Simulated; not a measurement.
# Ga2S4Cd, PBE with spin-orbit coupling: a self-consistent calculation at fixed positions

Program: an electronic-structure code (development build), plane waves with its own PAW datasets. The cell is a known structure type with other elements put in, at an estimated volume. It was generated, and needn't be a real material.

## Input

Lengths are in Å, energies in eV and positions fractional. Keys for the starting density, mixing and convergence are left out.

```yaml
crystal:
  lattice:
    - [0.0, 5.026196, 0.0]
    - [5.026196, 0.0, 0.0]
    - [2.513098, 2.513098, -4.861893]
  atoms:
    - { symbol: Ga, position: [0.75, 0.25, 0.5] }
    - { symbol: S, position: [0.3738, 0.4384, 0.7104] }
    - { symbol: S, position: [0.5616, 0.0842, 0.2896] }
    - { symbol: S, position: [0.9158, 0.8512, 0.7104] }
    - { symbol: S, position: [0.1488, 0.6262, 0.2896] }
    - { symbol: Ga, position: [0.5, 0.5, 0.0] }
    - { symbol: Cd, position: [0.0, 0.0, 0.0] }
kpoints:
  mp_grid: { grid: [4, 4, 4], shift: [0.0, 0.0, 0.0] }
magnetization:
  noncollinear: true
  spin_orbit: true
scf:
  occupations: { method: fermi_dirac }
hamiltonian:
  pseudopotentials: { kind: paw_fr }
  xc: pbe
basis:
  ecutwfc: 420
```

## Result

- Free energy: -19434.2956 eV per cell, -2776.3279 eV per atom (its zero depends on the PAW datasets)
- Energy extrapolated to zero smearing: -19434.2956 eV per cell
- Valence electrons: 70
- k-points at the start of the run: 64 (the crystal's symmetry wasn't imposed)
- Spin: spinor wavefunctions, with every site's spin moment under 0.01 μB

Electrons near each atom are the smooth valence density's integral over a sphere (radii in Å: Ga 1.40, S 1.32, Cd 1.40). The spheres may overlap, only waves up to 11 Å⁻¹ are summed, and the values aren't ionic charges.

| Atom | Electrons |
|---|---|
| Ga 1 | 12.51 |
| S 2 | 5.56 |
| S 3 | 5.56 |
| S 4 | 5.56 |
| S 5 | 5.56 |
| Ga 6 | 12.67 |
| Cd 7 | 19.21 |

Long-wave Fourier components of the smooth valence density, as its integral over the cell times exp(-iG·r), in electrons:

| h k l | d, Å | Re | Im |
|---|---|---|---|
| 0 0 1 | 4.862 | 12.5 | 0.00 |
| 0 1 0 | 4.465 | 4.97 | -8.05 |
| 0 1 1 | 4.465 | 4.97 | 8.05 |
| 1 0 0 | 4.465 | 4.97 | 8.05 |
| 1 0 1 | 4.465 | 4.97 | -8.05 |
| 1 1 1 | 3.554 | 14.4 | 0.00 |
| 1 -1 0 | 3.554 | 14.4 | 0.00 |
| 1 1 0 | 2.869 | 30.8 | 9.20 |
| 1 1 2 | 2.869 | 30.8 | -9.20 |
| 1 -1 1 | 2.869 | 30.8 | 9.20 |
| 1 -1 -1 | 2.869 | 30.8 | -9.20 |
| 0 1 2 | 2.724 | 4.57 | -9.21 |
| 0 1 -1 | 2.724 | 4.57 | 9.21 |
| 1 0 2 | 2.724 | 4.57 | 9.21 |

This state isn't known to be the ground state.
